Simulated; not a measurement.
# Sr3Co2O8, r2SCAN: a self-consistent calculation at fixed positions

Program: an electronic-structure code (development build), plane waves with its own PAW datasets. The cell is a known structure type with other elements put in, at an estimated volume. It was generated, and needn't be a real material.

## Input

Lengths are in Å, energies in eV and positions fractional. Keys for the starting density, mixing and convergence are left out.

```yaml
crystal:
  lattice:
    - [2.74615419, 4.75647598, 0.0]
    - [-2.74615419, 4.75647598, 0.0]
    - [0.0, -3.17098365, 6.655875]
  atoms:
    - { symbol: Sr, position: [0.0, 0.0, 0.0] }
    - { symbol: Sr, position: [0.203, 0.203, 0.609] }
    - { symbol: Sr, position: [0.797, 0.797, 0.391] }
    - { symbol: Co, position: [0.405, 0.405, 0.215] }
    - { symbol: Co, position: [0.595, 0.595, 0.785] }
    - { symbol: O, position: [0.323, 0.323, 0.969] }
    - { symbol: O, position: [0.677, 0.677, 0.031] }
    - { symbol: O, position: [0.733, 0.225, 0.691] }
    - { symbol: O, position: [0.733, 0.733, 0.691] }
    - { symbol: O, position: [0.225, 0.733, 0.691] }
    - { symbol: O, position: [0.267, 0.775, 0.309] }
    - { symbol: O, position: [0.775, 0.267, 0.309] }
    - { symbol: O, position: [0.267, 0.267, 0.309] }
kpoints:
  mp_grid: { grid: [4, 4, 3], shift: [0.5, 0.5, 0.5] }
magnetization:
  spin_polarized: false
scf:
  occupations: { method: fermi_dirac, width: 0.1431 }
  lower_state_search: "off"
hamiltonian:
  pseudopotentials: { kind: paw }
  xc: r2scan
basis:
  ecutwfc: 500
```

## Result

- Free energy: -25481.4539 eV per cell, -1960.1118 eV per atom (its zero depends on the PAW datasets)
- Energy extrapolated to zero smearing: -25481.3877 eV per cell
- Valence electrons: 112
- k-points at the start of the run: 16
- Spin: not polarised

Electrons near each atom are the smooth valence density's integral over a sphere (radii in Å: Sr 1.40, Co 1.39, O 0.95). The spheres may overlap, only waves up to 11 Å⁻¹ are summed, and the values aren't ionic charges.

| Atom | Electrons |
|---|---|
| Sr 1 | 8.00 |
| Sr 2 | 8.05 |
| Sr 3 | 8.05 |
| Co 4 | 18.99 |
| Co 5 | 18.99 |
| O 6 | 5.71 |
| O 7 | 5.71 |
| O 8 | 5.67 |
| O 9 | 5.67 |
| O 10 | 5.67 |
| O 11 | 5.67 |
| O 12 | 5.67 |
| O 13 | 5.67 |

Long-wave Fourier components of the smooth valence density, as its integral over the cell times exp(-iG·r), in electrons:

| h k l | d, Å | Re | Im |
|---|---|---|---|
| 0 0 1 | 6.656 | 1.08 | 0.00 |
| 0 1 0 | 4.627 | -18.6 | 0.00 |
| 1 0 0 | 4.627 | -18.6 | 0.00 |
| 1 1 -1 | 4.627 | -18.6 | 0.00 |
| 0 1 -1 | 4.294 | 9.85 | 0.00 |
| 1 0 -1 | 4.294 | 9.85 | 0.00 |
| 1 1 0 | 4.294 | 9.85 | 0.00 |
| 0 1 1 | 3.444 | -21.0 | 0.00 |
| 1 0 1 | 3.444 | -21.0 | 0.00 |
| 1 1 -2 | 3.444 | -21.0 | 0.00 |
| 0 0 2 | 3.328 | -28.4 | 0.00 |
| 0 1 -2 | 3.058 | 26.1 | 0.00 |
| 1 0 -2 | 3.058 | 26.1 | 0.00 |
| 1 1 1 | 3.058 | 26.1 | 0.00 |

This state isn't known to be the ground state.
